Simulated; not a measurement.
# Au3TmSnLa2Ge2, a composed functional: a self-consistent calculation at fixed positions

Program: an electronic-structure code (development build), plane waves with its own PAW datasets. The cell is a stack of two films. It was generated, and needn't be a real material.

## Input

Lengths are in Å, energies in eV and positions fractional. Keys for the starting density, mixing and convergence are left out.

```yaml
crystal:
  lattice:
    - [4.698534, -0.000293, -0.00019]
    - [-2.349011, -4.068739, 0.00257]
    - [-0.000529, -0.007963, 13.087078]
  atoms:
    - { symbol: Au, position: [0.227863, 0.042628, 0.149252] }
    - { symbol: Tm, position: [0.532604, 0.673565, 0.228194] }
    - { symbol: Sn, position: [0.855513, 0.301429, 0.085806] }
    - { symbol: La, position: [0.304448, 0.526723, 0.588816] }
    - { symbol: La, position: [0.267636, 0.531924, 0.895312] }
    - { symbol: Au, position: [0.012902, 0.849782, 0.743227] }
    - { symbol: Au, position: [0.573046, 0.147341, 0.426912] }
    - { symbol: Ge, position: [0.956323, 0.826597, 0.442006] }
    - { symbol: Ge, position: [0.652346, 0.192392, 0.73987] }
kpoints:
  mp_grid: { grid: [5, 5, 2], shift: [0.0, 0.0, 0.5] }
magnetization:
  spin_polarized: false
scf:
  occupations: { method: cold, width: 0.0398 }
  lower_state_search: "off"
hamiltonian:
  pseudopotentials: { kind: paw }
  xc: { exchange: { slater: 0.67, b88: 0.33 }, correlation: lda }
basis:
  ecutwfc: 420
```

## Result

- Free energy: -78601.8369 eV per cell, -8733.5374 eV per atom (its zero depends on the PAW datasets)
- Energy extrapolated to zero smearing: -78601.8475 eV per cell
- Valence electrons: 144
- k-points at the start of the run: 25
- Spin: not polarised

Electrons near each atom are the smooth valence density's integral over a sphere (radii in Å: Au 1.40, Tm 1.40, Sn 1.40, La 1.40, Ge 1.40). The spheres may overlap, only waves up to 11 Å⁻¹ are summed, and the values aren't ionic charges.

| Atom | Electrons |
|---|---|
| Au 1 | 17.96 |
| Tm 2 | 20.88 |
| Sn 3 | 12.41 |
| La 4 | 8.12 |
| La 5 | 8.18 |
| Au 6 | 17.91 |
| Au 7 | 17.82 |
| Ge 8 | 12.85 |
| Ge 9 | 12.95 |

Long-wave Fourier components of the smooth valence density, as its integral over the cell times exp(-iG·r), in electrons:

| h k l | d, Å | Re | Im |
|---|---|---|---|
| 0 0 1 | 13.087 | -6.00 | -13.2 |
| 0 0 2 | 6.543 | -23.2 | -13.2 |
| 0 0 3 | 4.362 | -28.2 | -37.0 |
| 1 0 0 | 4.069 | -6.39 | 3.35 |
| 0 1 0 | 4.069 | 16.9 | 4.37 |
| 1 -1 0 | 4.069 | -0.59 | -13.8 |
| 0 1 1 | 3.887 | -4.39 | -7.95 |
| 1 0 1 | 3.886 | 4.98 | 10.9 |
| 1 -1 -1 | 3.886 | -7.51 | 22.0 |
| 1 0 -1 | 3.885 | 7.84 | -30.7 |
| 1 -1 1 | 3.885 | 7.75 | -0.56 |
| 0 1 -1 | 3.884 | -12.5 | -5.95 |
| 0 1 2 | 3.457 | -9.18 | -16.6 |
| 1 0 2 | 3.456 | 0.58 | -5.25 |

This state isn't known to be the ground state.
